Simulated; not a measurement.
# Sr2O6NH2, RPBE: a self-consistent calculation at fixed positions

Program: an electronic-structure code (development build), plane waves with its own PAW datasets. The cell is a crystal's, with a point defect. It was generated, and needn't be a real material.

## Input

Lengths are in Å, energies in eV and positions fractional. Keys for the starting density, mixing and convergence are left out.

```yaml
crystal:
  lattice:
    - [3.480766, 5.634034, 0.253219]
    - [-3.290276, 5.524055, 0.135878]
    - [0.063231, 0.121053, 3.502092]
  atoms:
    - { symbol: Sr, position: [0.652602, 0.68972, 0.99935] }
    - { symbol: Sr, position: [0.333093, 0.329921, 0.001373] }
    - { symbol: O, position: [0.000176, 0.19857, 0.987421] }
    - { symbol: O, position: [0.201747, 0.79772, 0.010747] }
    - { symbol: O, position: [0.820064, 0.984907, 0.986771] }
    - { symbol: "N", position: [0.015814, 0.989291, 0.991226] }
    - { symbol: O, position: [0.462448, 0.004116, 0.483843] }
    - { symbol: O, position: [0.000469, 0.548607, 0.468769] }
    - { symbol: O, position: [0.557375, 0.439784, 0.489589] }
    - { symbol: H, position: [0.31823, 0.001329, 0.485243] }
    - { symbol: H, position: [0.97977, 0.690237, 0.509024] }
kpoints:
  mp_grid: { grid: [3, 3, 5], shift: [0.0, 0.0, 0.0] }
magnetization:
  spin_polarized: false
scf:
  occupations: { method: cold, width: 0.0322 }
  lower_state_search: "off"
hamiltonian:
  pseudopotentials: { kind: paw }
  xc: rpbe
basis:
  ecutwfc: 420
```

## Result

- Free energy: -10934.3050 eV per cell, -994.0277 eV per atom (its zero depends on the PAW datasets)
- Energy extrapolated to zero smearing: -10934.3052 eV per cell
- Valence electrons: 63
- k-points at the start of the run: 23
- Spin: not polarised

Electrons near each atom are the smooth valence density's integral over a sphere (radii in Å: Sr 1.40, O 0.95, N 1.02, H 0.66). The spheres may overlap, only waves up to 11 Å⁻¹ are summed, and the values aren't ionic charges.

| Atom | Electrons |
|---|---|
| Sr 1 | 8.08 |
| Sr 2 | 8.09 |
| O 3 | 5.86 |
| O 4 | 5.92 |
| O 5 | 5.86 |
| N 6 | 6.29 |
| O 7 | 5.87 |
| O 8 | 5.93 |
| O 9 | 5.43 |
| H 10 | 1.09 |
| H 11 | 1.37 |

Long-wave Fourier components of the smooth valence density, as its integral over the cell times exp(-iG·r), in electrons:

| h k l | d, Å | Re | Im |
|---|---|---|---|
| 1 0 0 | 5.864 | 0.76 | -0.98 |
| 0 1 0 | 5.702 | 1.98 | 1.39 |
| 1 1 0 | 5.567 | -0.89 | 0.62 |
| 0 0 1 | 3.494 | 12.8 | -1.20 |
| 1 -1 0 | 3.383 | 7.34 | -0.61 |
| 2 1 0 | 3.298 | 7.62 | 0.47 |
| 1 2 0 | 3.212 | 6.17 | -1.02 |
| 1 0 1 | 3.092 | 8.70 | -0.40 |
| 1 1 1 | 3.055 | 10.2 | 0.65 |
| 0 1 1 | 2.988 | 10.3 | 2.00 |
| 0 1 -1 | 2.970 | 8.91 | -0.32 |
| 2 0 0 | 2.932 | 8.91 | -0.36 |
| 1 0 -1 | 2.919 | 9.89 | -1.29 |
| 1 1 -1 | 2.872 | 9.62 | -1.59 |

This state isn't known to be the ground state.
